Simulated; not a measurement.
# BiRbTe6, a composed functional: a self-consistent calculation at fixed positions

Program: an electronic-structure code (development build), plane waves with its own PAW datasets. The cell is a known structure type with other elements put in, at an estimated volume. It was generated, and needn't be a real material.

## Input

Lengths are in Å, energies in eV and positions fractional. Keys for the starting density, mixing and convergence are left out.

```yaml
crystal:
  lattice:
    - [4.775677, 2.757235, 3.256861]
    - [-4.775677, 2.757235, 3.256861]
    - [0.0, -5.514483, 3.256861]
  atoms:
    - { symbol: Bi, position: [0.0, 0.0, 0.0] }
    - { symbol: Rb, position: [0.5, 0.5, 0.5] }
    - { symbol: Te, position: [0.716, 0.789, 0.103] }
    - { symbol: Te, position: [0.103, 0.716, 0.789] }
    - { symbol: Te, position: [0.789, 0.103, 0.716] }
    - { symbol: Te, position: [0.284, 0.211, 0.897] }
    - { symbol: Te, position: [0.897, 0.284, 0.211] }
    - { symbol: Te, position: [0.211, 0.897, 0.284] }
kpoints:
  mp_grid: { grid: [2, 2, 2], shift: [0, 0, 0] }
magnetization:
  spin_polarized: false
scf:
  occupations: { method: fermi_dirac, width: 0.0476 }
hamiltonian:
  pseudopotentials: { kind: paw }
  xc:
    exchange: pbe
    correlation: pbe
    exx: { coeff: 0.277, omega: 0.24 }
basis:
  ecutwfc: 420
```

## Result

The hybrid ran on the mesh above. Its free energy and density were then corrected to a 3×3×3 mesh, by adding the change that a PBE run showed between the two meshes.

- Free energy: -57562.1589 eV per cell, -7195.2699 eV per atom (its zero depends on the PAW datasets)
- Valence electrons: 120
- k-points at the start of the run: 4
- Spin: not polarised

Electrons near each atom are the smooth valence density's integral over a sphere (radii in Å: Bi 1.40, Rb 1.40, Te 1.40). The spheres may overlap, only waves up to 11 Å⁻¹ are summed, and the values aren't ionic charges.

| Atom | Electrons |
|---|---|
| Bi 1 | 14.52 |
| Rb 2 | 7.46 |
| Te 3 | 14.33 |
| Te 4 | 14.33 |
| Te 5 | 14.33 |
| Te 6 | 14.33 |
| Te 7 | 14.33 |
| Te 8 | 14.33 |

Long-wave Fourier components of the smooth valence density, as its integral over the cell times exp(-iG·r), in electrons:

| h k l | d, Å | Re | Im |
|---|---|---|---|
| 0 0 1 | 6.313 | 28.4 | 0.00 |
| 0 1 0 | 6.313 | 28.4 | 0.00 |
| 1 0 0 | 6.313 | 28.4 | 0.00 |
| 0 1 -1 | 4.776 | 11.1 | 0.00 |
| 1 0 -1 | 4.776 | 11.1 | 0.00 |
| 1 -1 0 | 4.776 | 11.1 | 0.00 |
| 1 0 1 | 4.206 | 20.8 | 0.00 |
| 0 1 1 | 4.206 | 20.8 | 0.00 |
| 1 1 0 | 4.206 | 20.8 | 0.00 |
| 1 1 -1 | 3.809 | 18.1 | 0.00 |
| 1 -1 1 | 3.809 | 18.1 | 0.00 |
| 1 -1 -1 | 3.809 | 18.1 | 0.00 |
| 1 1 1 | 3.257 | -42.7 | 0.00 |
| 0 0 2 | 3.157 | -17.2 | 0.00 |

This state isn't known to be the ground state.
